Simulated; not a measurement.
# Bi2IO4, PBE: a self-consistent calculation at fixed positions

Program: an electronic-structure code (development build), plane waves with its own PAW datasets. The cell is a crystal's, with a point defect. It was generated, and needn't be a real material.

## Input

Lengths are in Å, energies in eV and positions fractional. Keys for the starting density, mixing and convergence are left out.

```yaml
crystal:
  lattice:
    - [3.901535, -0.067829, -0.093545]
    - [-0.067829, 4.027516, -0.052004]
    - [-0.230619, -0.128207, 9.776314]
  atoms:
    - { symbol: Bi, position: [0.486928, 0.530586, 0.743151] }
    - { symbol: Bi, position: [0.507383, 0.496516, 0.267351] }
    - { symbol: I, position: [0.01398, 0.002719, 0.505137] }
    - { symbol: O, position: [0.489551, 0.967337, 0.865676] }
    - { symbol: O, position: [0.018347, 0.505434, 0.853269] }
    - { symbol: O, position: [0.469075, 0.970891, 0.137193] }
    - { symbol: O, position: [0.976271, 0.46962, 0.13401] }
kpoints:
  mp_grid: { grid: [5, 5, 2], shift: [0.0, 0.0, 0.5] }
magnetization:
  spin_polarized: false
scf:
  occupations: { method: gaussian, width: 0.0276 }
  lower_state_search: "off"
hamiltonian:
  pseudopotentials: { kind: paw }
  xc: pbe
basis:
  ecutwfc: 420
```

## Result

- Free energy: -34566.1798 eV per cell, -4938.0257 eV per atom (its zero depends on the PAW datasets)
- Energy extrapolated to zero smearing: -34566.1778 eV per cell
- Valence electrons: 71
- k-points at the start of the run: 25
- Spin: not polarised

Electrons near each atom are the smooth valence density's integral over a sphere (radii in Å: Bi 1.40, I 1.40, O 0.95). The spheres may overlap, only waves up to 11 Å⁻¹ are summed, and the values aren't ionic charges.

| Atom | Electrons |
|---|---|
| Bi 1 | 12.72 |
| Bi 2 | 12.56 |
| I 3 | 15.09 |
| O 4 | 5.38 |
| O 5 | 5.42 |
| O 6 | 5.31 |
| O 7 | 5.33 |

Long-wave Fourier components of the smooth valence density, as its integral over the cell times exp(-iG·r), in electrons:

| h k l | d, Å | Re | Im |
|---|---|---|---|
| 0 0 1 | 9.765 | -2.85 | 0.82 |
| 0 0 2 | 4.883 | -11.8 | 0.45 |
| 0 1 0 | 4.025 | -7.33 | 2.63 |
| 1 0 0 | 3.897 | -7.15 | -2.55 |
| 0 1 -1 | 3.757 | -7.31 | 0.78 |
| 0 1 1 | 3.686 | -12.9 | 1.00 |
| 1 0 -1 | 3.681 | -12.1 | -0.28 |
| 1 0 1 | 3.560 | -8.42 | 0.95 |
| 0 0 3 | 3.255 | -22.5 | -0.09 |
| 0 1 -2 | 3.148 | 28.0 | -0.05 |
| 1 0 -2 | 3.120 | 25.5 | 1.53 |
| 0 1 2 | 3.065 | 25.5 | -3.29 |
| 1 0 2 | 2.976 | 25.2 | -2.19 |
| 1 -1 0 | 2.850 | 7.33 | 1.86 |

This state isn't known to be the ground state.
